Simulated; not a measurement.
# Cd4P6Sc2As, PBE: a self-consistent calculation at fixed positions

Program: an electronic-structure code (development build), plane waves with its own PAW datasets. The cell is a crystal's, with a point defect. It was generated, and needn't be a real material.

## Input

Lengths are in Å, energies in eV and positions fractional. Keys for the starting density, mixing and convergence are left out.

```yaml
crystal:
  lattice:
    - [3.988358, 4.534648, 0.013042]
    - [3.987828, -4.534183, 0.000703]
    - [1.376764, -0.00997, -7.370702]
  atoms:
    - { symbol: Cd, position: [0.384854, 0.101577, 0.723918] }
    - { symbol: Cd, position: [0.909914, 0.597379, 0.782475] }
    - { symbol: Cd, position: [0.622026, 0.910901, 0.285371] }
    - { symbol: Cd, position: [0.096749, 0.408833, 0.207302] }
    - { symbol: P, position: [0.163556, 0.078869, 0.016089] }
    - { symbol: P, position: [0.926897, 0.834686, 0.468393] }
    - { symbol: P, position: [0.812625, 0.909476, 0.986602] }
    - { symbol: P, position: [0.061981, 0.157443, 0.540207] }
    - { symbol: P, position: [0.783431, 0.20293, 0.744916] }
    - { symbol: P, position: [0.218923, 0.806061, 0.259469] }
    - { symbol: Sc, position: [0.380731, 0.625669, 0.742363] }
    - { symbol: Sc, position: [0.625864, 0.373207, 0.247637] }
    - { symbol: As, position: [0.425261, 0.7988, 0.069057] }
kpoints:
  mp_grid: { grid: [3, 3, 3], shift: [0.0, 0.0, 0.0] }
magnetization:
  spin_polarized: false
scf:
  occupations: { method: fermi_dirac, width: 0.1154 }
  lower_state_search: "off"
hamiltonian:
  pseudopotentials: { kind: paw }
  xc: pbe
basis:
  ecutwfc: 420
```

## Result

- Free energy: -46669.2110 eV per cell, -3589.9393 eV per atom (its zero depends on the PAW datasets)
- Energy extrapolated to zero smearing: -46669.0054 eV per cell
- Valence electrons: 147
- k-points at the start of the run: 14
- Spin: not polarised

Electrons near each atom are the smooth valence density's integral over a sphere (radii in Å: Cd 1.40, P 1.39, Sc 1.40, As 1.40). The spheres may overlap, only waves up to 11 Å⁻¹ are summed, and the values aren't ionic charges.

| Atom | Electrons |
|---|---|
| Cd 1 | 19.03 |
| Cd 2 | 18.92 |
| Cd 3 | 19.31 |
| Cd 4 | 18.89 |
| P 5 | 4.72 |
| P 6 | 4.75 |
| P 7 | 4.78 |
| P 8 | 4.72 |
| P 9 | 4.67 |
| P 10 | 5.95 |
| Sc 11 | 9.40 |
| Sc 12 | 9.35 |
| As 13 | 15.28 |

Long-wave Fourier components of the smooth valence density, as its integral over the cell times exp(-iG·r), in electrons:

| h k l | d, Å | Re | Im |
|---|---|---|---|
| 0 0 1 | 7.373 | 13.6 | -5.19 |
| 1 0 0 | 5.934 | -9.45 | -5.34 |
| 0 1 0 | 5.931 | 4.10 | 12.4 |
| 0 1 1 | 4.972 | -5.47 | 7.64 |
| 1 0 1 | 4.964 | 5.45 | -1.63 |
| 1 -1 0 | 4.534 | -23.6 | 8.90 |
| 1 0 -1 | 4.344 | -8.57 | -10.4 |
| 0 1 -1 | 4.335 | -6.39 | 11.5 |
| 1 1 0 | 3.922 | -39.2 | -8.83 |
| 1 -1 -1 | 3.867 | -50.8 | 3.17 |
| 1 -1 1 | 3.858 | 34.0 | 11.4 |
| 1 1 1 | 3.757 | -1.30 | -11.9 |
| 0 0 2 | 3.687 | -57.8 | -9.80 |
| 0 1 2 | 3.347 | 7.65 | 8.30 |

This state isn't known to be the ground state.
